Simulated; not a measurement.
# Ge3TeLi4Ga4, r2SCAN: a self-consistent calculation at fixed positions

Program: an electronic-structure code (development build), plane waves with its own PAW datasets. The cell is a crystal's, with a point defect. It was generated, and needn't be a real material.

## Input

Lengths are in Å, energies in eV and positions fractional. Keys for the starting density, mixing and convergence are left out.

```yaml
crystal:
  lattice:
    - [-3.224817, 3.199604, 6.422128]
    - [3.176952, -3.25479, 6.425789]
    - [3.182017, 3.208329, -0.025763]
  atoms:
    - { symbol: Ge, position: [0.260035, 0.235078, 0.001907] }
    - { symbol: Ge, position: [0.253499, 0.747437, 0.498028] }
    - { symbol: Te, position: [0.752044, 0.243055, 0.49346] }
    - { symbol: Ge, position: [0.754088, 0.756244, 0.031363] }
    - { symbol: Li, position: [0.006714, 0.008584, 0.016513] }
    - { symbol: Li, position: [0.983426, 0.502376, 0.464553] }
    - { symbol: Li, position: [0.492408, 0.028598, 0.499946] }
    - { symbol: Li, position: [0.493613, 0.510541, 0.010807] }
    - { symbol: Ga, position: [0.125398, 0.105862, 0.510553] }
    - { symbol: Ga, position: [0.115457, 0.628982, 0.018406] }
    - { symbol: Ga, position: [0.612156, 0.12579, 0.00879] }
    - { symbol: Ga, position: [0.619877, 0.620599, 0.492443] }
kpoints:
  mp_grid: { grid: [3, 3, 4], shift: [0.5, 0.5, 0.0] }
magnetization:
  spin_polarized: false
scf:
  occupations: { method: fermi_dirac }
  lower_state_search: "off"
hamiltonian:
  pseudopotentials: { kind: paw }
  xc: r2scan
basis:
  ecutwfc: 500
```

## Result

- Free energy: -35886.2815 eV per cell, -2990.5235 eV per atom (its zero depends on the PAW datasets)
- Energy extrapolated to zero smearing: -35886.2193 eV per cell
- Valence electrons: 122
- k-points at the start of the run: 19
- Spin: not polarised

Electrons near each atom are the smooth valence density's integral over a sphere (radii in Å: Ge 1.40, Te 1.40, Li 1.40, Ga 1.40). The spheres may overlap, only waves up to 11 Å⁻¹ are summed, and the values aren't ionic charges.

| Atom | Electrons |
|---|---|
| Ge 1 | 12.72 |
| Ge 2 | 12.74 |
| Te 3 | 14.13 |
| Ge 4 | 12.72 |
| Li 5 | 2.58 |
| Li 6 | 2.50 |
| Li 7 | 2.58 |
| Li 8 | 2.53 |
| Ga 9 | 11.95 |
| Ga 10 | 11.87 |
| Ga 11 | 12.01 |
| Ga 12 | 11.91 |

Long-wave Fourier components of the smooth valence density, as its integral over the cell times exp(-iG·r), in electrons:

| h k l | d, Å | Re | Im |
|---|---|---|---|
| 0 1 0 | 7.423 | 3.02 | -0.68 |
| 1 0 0 | 7.418 | -1.06 | 0.81 |
| 1 1 0 | 6.424 | 2.02 | 0.65 |
| 1 -1 0 | 4.545 | -0.68 | -4.16 |
| 0 0 1 | 4.518 | -0.85 | -5.60 |
| 0 1 -1 | 3.882 | -2.22 | -1.70 |
| 1 2 0 | 3.875 | -0.89 | -0.13 |
| 2 1 0 | 3.873 | -0.43 | -1.07 |
| 1 0 1 | 3.859 | 2.58 | -0.88 |
| 1 0 -1 | 3.859 | -2.94 | -0.46 |
| 0 1 1 | 3.837 | 3.55 | 1.43 |
| 1 1 -1 | 3.716 | -40.1 | 37.8 |
| 0 2 0 | 3.712 | -32.9 | -43.7 |
| 2 0 0 | 3.709 | -32.0 | -36.8 |

This state isn't known to be the ground state.
